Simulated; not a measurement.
# SnH6K2O6, PBE: a self-consistent calculation at fixed positions

Program: an electronic-structure code (development build), plane waves with its own PAW datasets. The cell is strained, with displaced atoms. It was generated, and needn't be a real material.

## Input

Lengths are in Å, energies in eV and positions fractional. Keys for the starting density, mixing and convergence are left out.

```yaml
crystal:
  lattice:
    - [3.183748, 1.773599, 4.520497]
    - [-3.057855, 1.991311, 4.327844]
    - [0.251491, -3.701669, 4.396207]
  atoms:
    - { symbol: Sn, position: [0.998898, 0.995234, 0.000824] }
    - { symbol: H, position: [0.236508, 0.3595, 0.797388] }
    - { symbol: H, position: [0.796736, 0.235843, 0.357037] }
    - { symbol: H, position: [0.360972, 0.794121, 0.238743] }
    - { symbol: H, position: [0.762169, 0.641298, 0.202255] }
    - { symbol: H, position: [0.201979, 0.766841, 0.638732] }
    - { symbol: H, position: [0.642786, 0.203879, 0.758854] }
    - { symbol: K, position: [0.291815, 0.289882, 0.285818] }
    - { symbol: K, position: [0.714008, 0.713891, 0.710677] }
    - { symbol: O, position: [0.296269, 0.18038, 0.800601] }
    - { symbol: O, position: [0.797635, 0.292717, 0.180545] }
    - { symbol: O, position: [0.173762, 0.801419, 0.298788] }
    - { symbol: O, position: [0.704505, 0.817294, 0.207841] }
    - { symbol: O, position: [0.201136, 0.704813, 0.822813] }
    - { symbol: O, position: [0.820465, 0.199365, 0.700989] }
kpoints:
  mp_grid: { grid: [4, 4, 4], shift: [0.5, 0.0, 0.5] }
magnetization:
  spin_polarized: false
scf:
  occupations: { method: fermi_dirac }
  lower_state_search: "off"
hamiltonian:
  pseudopotentials: { kind: paw }
  xc: pbe
basis:
  ecutwfc: 420
```

## Result

- Free energy: -12603.9159 eV per cell, -840.2611 eV per atom (its zero depends on the PAW datasets)
- Energy extrapolated to zero smearing: -12603.9159 eV per cell
- Valence electrons: 74
- k-points at the start of the run: 32
- Spin: not polarised

Electrons near each atom are the smooth valence density's integral over a sphere (radii in Å: Sn 1.40, H 0.66, K 1.40, O 0.95). The spheres may overlap, only waves up to 11 Å⁻¹ are summed, and the values aren't ionic charges.

| Atom | Electrons |
|---|---|
| Sn 1 | 12.94 |
| H 2 | 1.18 |
| H 3 | 1.09 |
| H 4 | 1.03 |
| H 5 | 1.20 |
| H 6 | 0.98 |
| H 7 | 1.16 |
| K 8 | 7.87 |
| K 9 | 7.87 |
| O 10 | 5.91 |
| O 11 | 5.93 |
| O 12 | 5.85 |
| O 13 | 5.92 |
| O 14 | 5.90 |
| O 15 | 5.89 |

Long-wave Fourier components of the smooth valence density, as its integral over the cell times exp(-iG·r), in electrons:

| h k l | d, Å | Re | Im |
|---|---|---|---|
| 0 0 1 | 5.113 | 11.9 | -0.24 |
| 0 1 0 | 5.072 | 12.4 | 0.34 |
| 1 0 0 | 5.003 | 12.2 | 0.27 |
| 1 1 1 | 4.409 | 10.9 | 0.14 |
| 1 0 1 | 4.377 | 8.54 | -0.41 |
| 1 1 0 | 4.289 | 8.52 | 0.92 |
| 0 1 1 | 4.016 | 8.10 | 0.08 |
| 0 1 -1 | 3.292 | 8.66 | -0.06 |
| 1 -1 0 | 3.111 | 8.73 | -0.42 |
| 1 0 -1 | 3.098 | 8.16 | -0.42 |
| 2 1 1 | 2.877 | 4.36 | 0.03 |
| 1 1 2 | 2.828 | 4.53 | -0.28 |
| 1 2 1 | 2.790 | 3.85 | 0.48 |
| 1 -1 1 | 2.766 | 5.89 | -0.51 |

This state isn't known to be the ground state.
